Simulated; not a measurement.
# Te2Si6Rh, a composed functional: a self-consistent calculation at fixed positions

Program: an electronic-structure code (development build), plane waves with its own PAW datasets. The cell is a known structure type with other elements put in, at an estimated volume. It was generated, and needn't be a real material.

## Input

Lengths are in Å, energies in eV and positions fractional. Keys for the starting density, mixing and convergence are left out.

```yaml
crystal:
  lattice:
    - [7.340046, 0.0, 0.0]
    - [-3.670023, 6.35667, 0.0]
    - [0.0, 0.0, 3.574396]
  atoms:
    - { symbol: Te, position: [0.3333, 0.6667, 0.0] }
    - { symbol: Te, position: [0.6667, 0.3333, 0.0] }
    - { symbol: Si, position: [0.6011, 0.0, 0.5] }
    - { symbol: Si, position: [0.3989, 0.3989, 0.5] }
    - { symbol: Si, position: [0.0, 0.6011, 0.5] }
    - { symbol: Rh, position: [0.0, 0.0, 0.5] }
    - { symbol: Si, position: [0.2385, 0.0, 0.0] }
    - { symbol: Si, position: [0.7615, 0.7615, 0.0] }
    - { symbol: Si, position: [0.0, 0.2385, 0.0] }
kpoints:
  mp_grid: { grid: [3, 3, 5], shift: [0.0, 0.0, 0.0] }
magnetization:
  spin_polarized: false
scf:
  occupations: { method: fermi_dirac }
  lower_state_search: "off"
hamiltonian:
  pseudopotentials: { kind: paw }
  xc: { exchange: r2scan, correlation: pbe }
basis:
  ecutwfc: 500
```

## Result

- Free energy: -24231.4884 eV per cell, -2692.3876 eV per atom (its zero depends on the PAW datasets)
- Energy extrapolated to zero smearing: -24231.4159 eV per cell
- Valence electrons: 73
- k-points at the start of the run: 12
- Spin: not polarised

Electrons near each atom are the smooth valence density's integral over a sphere (radii in Å: Te 1.40, Si 1.40, Rh 1.40). The spheres may overlap, only waves up to 11 Å⁻¹ are summed, and the values aren't ionic charges.

| Atom | Electrons |
|---|---|
| Te 1 | 14.14 |
| Te 2 | 14.14 |
| Si 3 | 3.04 |
| Si 4 | 3.04 |
| Si 5 | 3.04 |
| Rh 6 | 16.51 |
| Si 7 | 3.20 |
| Si 8 | 3.20 |
| Si 9 | 3.20 |

Long-wave Fourier components of the smooth valence density, as its integral over the cell times exp(-iG·r), in electrons:

| h k l | d, Å | Re | Im |
|---|---|---|---|
| 1 0 0 | 6.357 | 2.93 | 0.00 |
| 0 1 0 | 6.357 | 2.93 | 0.00 |
| 1 -1 0 | 6.357 | 2.92 | 0.00 |
| 1 1 0 | 3.670 | 30.6 | 0.39 |
| 2 -1 0 | 3.670 | 30.6 | -0.39 |
| 1 -2 0 | 3.670 | 30.6 | 0.39 |
| 0 0 1 | 3.574 | 9.13 | 0.00 |
| 2 0 0 | 3.178 | 2.22 | 0.00 |
| 0 2 0 | 3.178 | 2.22 | 0.00 |
| 2 -2 0 | 3.178 | 2.24 | 0.00 |
| 0 1 1 | 3.116 | -18.7 | 0.00 |
| 0 1 -1 | 3.116 | -18.7 | 0.00 |
| 1 0 1 | 3.116 | -18.7 | 0.00 |
| 1 0 -1 | 3.116 | -18.7 | 0.00 |

This state isn't known to be the ground state.
